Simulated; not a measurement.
# TiNaS2, LC-ωPBE: a self-consistent calculation at fixed positions

Program: an electronic-structure code (development build), plane waves with its own PAW datasets. The cell matches entry 1538532 of the Crystallography Open Database, at 1.032 times its volume per atom.

## Input

Lengths are in Å, energies in eV and positions fractional. Keys for the starting density, mixing and convergence are left out.

```yaml
crystal:
  lattice:
    - [1.75306517, 1.01212856, 6.9334258]
    - [-1.75306517, 1.01212856, 6.9334258]
    - [0.0, -2.02426723, 6.9334258]
  atoms:
    - { symbol: Ti, position: [0.0, 0.0, 0.0], spin: 1.0 }
    - { symbol: Na, position: [0.5, 0.5, 0.5] }
    - { symbol: S, position: [0.274, 0.274, 0.274] }
    - { symbol: S, position: [0.726, 0.726, 0.726] }
kpoints:
  mp_grid: { grid: [6, 6, 6], shift: [0, 0, 0] }
magnetization:
  spin_polarized: true
scf:
  occupations: { method: fermi_dirac, width: 0.013 }
hamiltonian:
  pseudopotentials: { kind: paw }
  xc: lc_wpbe
basis:
  ecutwfc: 420
```

## Result

- Free energy: -5799.9994 eV per cell, -1449.9998 eV per atom (its zero depends on the PAW datasets)
- Energy extrapolated to zero smearing: -5799.9994 eV per cell
- Valence electrons: 33
- k-points at the start of the run: 32
- Spin: collinear
- Total spin moment of the cell: about 1.0 μB

Electrons near each atom are the smooth valence density's integral over a sphere (radii in Å: Ti 1.40, Na 1.40, S 1.32). The spheres may overlap, only waves up to 11 Å⁻¹ are summed, and the values aren't ionic charges. The spin moments are the program's own, from other spheres that don't overlap.

| Atom | Electrons | Spin moment, μB |
|---|---|---|
| Ti 1 | 11.24 | 0.77 |
| Na 2 | 8.20 | 0.01 |
| S 3 | 5.63 | -0.01 |
| S 4 | 5.63 | -0.01 |

Long-wave Fourier components of the smooth valence density, as its integral over the cell times exp(-iG·r), in electrons:

| h k l | d, Å | Re | Im |
|---|---|---|---|
| 1 1 1 | 6.933 | 6.99 | 0.00 |
| 2 2 2 | 3.467 | 10.7 | 0.00 |
| 0 0 1 | 3.005 | -0.18 | 0.00 |
| 0 1 0 | 3.005 | -0.18 | 0.00 |
| 1 0 0 | 3.005 | -0.18 | 0.00 |
| 1 1 0 | 2.915 | 8.74 | 0.00 |
| 0 1 1 | 2.915 | 8.74 | 0.00 |
| 1 0 1 | 2.915 | 8.74 | 0.00 |
| 1 1 2 | 2.622 | 16.1 | 0.00 |
| 1 2 1 | 2.622 | 16.1 | 0.00 |
| 2 1 1 | 2.622 | 16.1 | 0.00 |
| 2 2 1 | 2.453 | -2.42 | 0.00 |
| 1 2 2 | 2.453 | -2.42 | 0.00 |
| 2 1 2 | 2.453 | -2.42 | 0.00 |

This state isn't known to be the ground state. A hybrid can settle in a wrong state on a partly filled d or f shell, so these values are doubtful.
